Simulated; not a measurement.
# Se4Au2Sr2, r2SCAN: a self-consistent calculation at fixed positions

Program: an electronic-structure code (development build), plane waves with its own PAW datasets. The cell is a known structure type with other elements put in, at an estimated volume, with no exact symmetry. It was generated, and needn't be a real material.

## Input

Lengths are in Å, energies in eV and positions fractional. Keys for the starting density, mixing and convergence are left out.

```yaml
crystal:
  lattice:
    - [3.927446, -0.03302183, -0.01418763]
    - [2.01246317, -5.88857816, 0.02447539]
    - [0.03096206, 0.04667738, -8.62003723]
  atoms:
    - { symbol: Se, position: [0.629803, 0.780165, 0.955388] }
    - { symbol: Se, position: [0.401058, 0.214479, 0.443764] }
    - { symbol: Se, position: [0.394321, 0.223441, 0.058367] }
    - { symbol: Se, position: [0.619499, 0.769818, 0.562431] }
    - { symbol: Au, position: [0.093, 0.818773, 0.748844] }
    - { symbol: Au, position: [0.937796, 0.158959, 0.24651] }
    - { symbol: Sr, position: [0.805418, 0.327841, 0.759497] }
    - { symbol: Sr, position: [0.155583, 0.682576, 0.251534] }
kpoints:
  mp_grid: { grid: [5, 3, 2], shift: [0.5, 0.0, 0.0] }
magnetization:
  spin_polarized: false
scf:
  occupations: { method: fermi_dirac }
  lower_state_search: "off"
hamiltonian:
  pseudopotentials: { kind: paw }
  xc: r2scan
basis:
  ecutwfc: 500
```

## Result

- Free energy: -55354.6724 eV per cell, -6919.3341 eV per atom (its zero depends on the PAW datasets)
- Energy extrapolated to zero smearing: -55354.5755 eV per cell
- Valence electrons: 122
- k-points at the start of the run: 16
- Spin: not polarised

Electrons near each atom are the smooth valence density's integral over a sphere (radii in Å: Se 1.40, Au 1.40, Sr 1.40). The spheres may overlap, only waves up to 11 Å⁻¹ are summed, and the values aren't ionic charges.

| Atom | Electrons |
|---|---|
| Se 1 | 15.05 |
| Se 2 | 15.04 |
| Se 3 | 15.10 |
| Se 4 | 15.10 |
| Au 5 | 17.94 |
| Au 6 | 17.96 |
| Sr 7 | 8.01 |
| Sr 8 | 8.03 |

Long-wave Fourier components of the smooth valence density, as its integral over the cell times exp(-iG·r), in electrons:

| h k l | d, Å | Re | Im |
|---|---|---|---|
| 0 0 1 | 8.620 | 1.18 | -0.71 |
| 0 1 0 | 5.871 | 19.1 | 1.55 |
| 0 1 -1 | 4.877 | 33.4 | 2.33 |
| 0 1 1 | 4.828 | -33.0 | -3.31 |
| 0 0 2 | 4.310 | -2.20 | -2.53 |
| 1 1 0 | 3.743 | -8.31 | 2.02 |
| 1 0 0 | 3.706 | -7.82 | 0.90 |
| 0 1 -2 | 3.492 | -3.69 | -0.20 |
| 0 1 2 | 3.456 | 0.30 | -0.57 |
| 1 1 1 | 3.438 | 3.81 | 1.60 |
| 1 1 -1 | 3.429 | -5.24 | -0.60 |
| 1 0 1 | 3.417 | -7.00 | -0.27 |
| 1 0 -1 | 3.392 | 8.58 | 2.21 |
| 0 2 0 | 2.936 | -57.6 | -2.88 |

This state isn't known to be the ground state.
